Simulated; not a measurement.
# CsCP2S7, PBE: a self-consistent calculation at fixed positions

Program: an electronic-structure code (development build), plane waves with its own PAW datasets. The cell is a known structure type with other elements put in, then strained and with its atoms displaced. It was generated, and needn't be a real material.

## Input

Lengths are in Å, energies in eV and positions fractional. Keys for the starting density, mixing and convergence are left out.

```yaml
crystal:
  lattice:
    - [4.361726, 4.861278, -0.039275]
    - [4.315506, -4.819703, -0.021545]
    - [0.946285, 0.016735, -6.827069]
  atoms:
    - { symbol: Cs, position: [0.965959, 0.049248, 0.958383] }
    - { symbol: C, position: [0.488233, 0.525305, 0.501337] }
    - { symbol: P, position: [0.972328, 0.673656, 0.591958] }
    - { symbol: P, position: [0.335228, 0.074852, 0.408087] }
    - { symbol: S, position: [0.673504, 0.627986, 0.764299] }
    - { symbol: S, position: [0.3477, 0.325943, 0.264186] }
    - { symbol: S, position: [0.791913, 0.541817, 0.252887] }
    - { symbol: S, position: [0.438984, 0.126079, 0.64981] }
    - { symbol: S, position: [0.208699, 0.54251, 0.75118] }
    - { symbol: S, position: [0.461024, 0.849251, 0.279154] }
    - { symbol: S, position: [0.981299, 0.986187, 0.533749] }
kpoints:
  mp_grid: { grid: [3, 3, 3], shift: [0.5, 0.5, 0.5] }
magnetization:
  spin_polarized: false
scf:
  occupations: { method: fermi_dirac }
  lower_state_search: "off"
hamiltonian:
  pseudopotentials: { kind: paw }
  xc: pbe
basis:
  ecutwfc: 420
```

## Result

- Free energy: -13742.5712 eV per cell, -1249.3247 eV per atom (its zero depends on the PAW datasets)
- Energy extrapolated to zero smearing: -13742.4655 eV per cell
- Valence electrons: 65
- k-points at the start of the run: 14
- Spin: not polarised

Electrons near each atom are the smooth valence density's integral over a sphere (radii in Å: Cs 1.40, C 1.06, P 1.39, S 1.32). The spheres may overlap, only waves up to 11 Å⁻¹ are summed, and the values aren't ionic charges.

| Atom | Electrons |
|---|---|
| Cs 1 | 6.71 |
| C 2 | 3.02 |
| P 3 | 4.87 |
| P 4 | 6.10 |
| S 5 | 5.19 |
| S 6 | 5.63 |
| S 7 | 4.90 |
| S 8 | 5.51 |
| S 9 | 5.16 |
| S 10 | 5.37 |
| S 11 | 5.48 |

Long-wave Fourier components of the smooth valence density, as its integral over the cell times exp(-iG·r), in electrons:

| h k l | d, Å | Re | Im |
|---|---|---|---|
| 0 0 1 | 6.820 | -12.4 | 1.99 |
| 1 0 0 | 6.452 | -2.14 | -3.58 |
| 0 1 0 | 6.395 | 0.79 | 2.84 |
| 1 0 1 | 4.970 | 5.42 | 10.9 |
| 0 1 1 | 4.931 | -2.52 | -2.96 |
| 1 -1 0 | 4.840 | 12.2 | -6.30 |
| 1 0 -1 | 4.448 | 6.64 | -1.71 |
| 0 1 -1 | 4.438 | 3.25 | -0.66 |
| 1 1 0 | 4.293 | -2.78 | -1.01 |
| 1 -1 1 | 3.954 | -2.21 | 8.58 |
| 1 -1 -1 | 3.941 | 1.56 | 6.13 |
| 1 1 1 | 3.895 | -2.80 | 0.99 |
| 1 1 -1 | 3.418 | 8.20 | -4.74 |
| 0 0 2 | 3.410 | -6.15 | -0.05 |

This state isn't known to be the ground state.
